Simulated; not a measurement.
# SeO2Yb2, PBE +U: a self-consistent calculation at fixed positions

Program: an electronic-structure code (development build), plane waves with its own PAW datasets. The cell is strained, with displaced atoms. It was generated, and needn't be a real material.

## Input

Lengths are in Å, energies in eV and positions fractional. Keys for the starting density, mixing and convergence are left out.

```yaml
crystal:
  lattice:
    - [1.901612, 3.293985, 0.007991]
    - [-1.908369, 3.297886, 0.005811]
    - [0.003881, 0.014189, 6.750215]
  atoms:
    - { symbol: Se, position: [0.000724, 0.99958, 0.995976] }
    - { symbol: O, position: [0.331642, 0.341365, 0.614023] }
    - { symbol: O, position: [0.663559, 0.682906, 0.380432] }
    - { symbol: Yb, position: [0.331728, 0.323304, 0.294473], spin: 1, spin_axis: [-0.12403, -0.84438, 0.52118] }
    - { symbol: Yb, position: [0.657084, 0.660426, 0.711392], spin: 1, spin_axis: [-0.02717, -0.79726, -0.60302] }
kpoints:
  mp_grid: { grid: [6, 5, 3], shift: [0.5, 0.0, 0.5] }
magnetization:
  noncollinear: true
  spin_orbit: false
scf:
  occupations: { method: fermi_dirac }
hamiltonian:
  pseudopotentials: { kind: paw }
  xc: pbe
  hubbard:
    projectors: all-electron-ortho-atomic
    sites: [{ species: Yb, l: f, u_eff: 4.58 }]
basis:
  ecutwfc: 420
```

## Result

- Free energy: -34200.5877 eV per cell, -6840.1175 eV per atom (its zero depends on the PAW datasets)
- Energy extrapolated to zero smearing: -34200.5528 eV per cell
- Valence electrons: 76
- k-points at the start of the run: 90
- Spin: spinor wavefunctions
- Total spin moment of the cell: about (-0.2, -1.8, -0.1) μB

Electrons near each atom are the smooth valence density's integral over a sphere (radii in Å: Se 1.40, O 0.95, Yb 1.40). The spheres may overlap, only waves up to 11 Å⁻¹ are summed, and the values aren't ionic charges. The spin moments are the program's own, under a smooth weight round each atom that overlaps its neighbours', so an atom can show some of a neighbour's spin and they needn't add up to the total.

| Atom | Electrons | Spin moment (x, y, z), μB |
|---|---|---|
| Se 1 | 15.20 | 0.00, -0.02, 0.00 |
| O 2 | 5.73 | -0.01, -0.06, 0.00 |
| O 3 | 5.72 | -0.01, -0.05, 0.00 |
| Yb 4 | 22.07 | -0.09, -0.86, 0.13 |
| Yb 5 | 22.03 | -0.07, -0.83, -0.17 |

Eigenvalues of the Hubbard occupation matrices (spin and orbital together):

- Yb 4 4f: 0.12 1.00 1.00 1.00 1.00 1.00 1.00 1.00 1.00 1.00 1.00 1.00 1.00 1.00
- Yb 5 4f: 0.15 1.00 1.00 1.00 1.00 1.00 1.00 1.00 1.00 1.00 1.00 1.00 1.00 1.00

Long-wave Fourier components of the smooth valence density, as its integral over the cell times exp(-iG·r), in electrons:

| h k l | d, Å | Re | Im |
|---|---|---|---|
| 0 0 1 | 6.750 | -4.99 | 0.43 |
| 0 0 2 | 3.375 | -17.3 | 1.75 |
| 0 1 0 | 3.302 | -9.87 | -0.46 |
| 1 1 0 | 3.296 | -10.2 | -1.16 |
| 1 0 0 | 3.296 | -11.2 | -0.75 |
| 0 1 1 | 2.967 | -3.71 | -0.97 |
| 1 1 1 | 2.967 | 40.5 | 2.45 |
| 1 0 1 | 2.965 | -2.78 | 0.13 |
| 0 1 -1 | 2.965 | 40.0 | 2.12 |
| 1 0 -1 | 2.958 | 39.9 | 1.34 |
| 1 1 -1 | 2.957 | -3.51 | -3.42 |
| 1 1 2 | 2.363 | 14.7 | 0.27 |
| 1 0 2 | 2.362 | 26.5 | 0.04 |
| 0 1 2 | 2.361 | 25.9 | 1.11 |

This state isn't known to be the ground state.
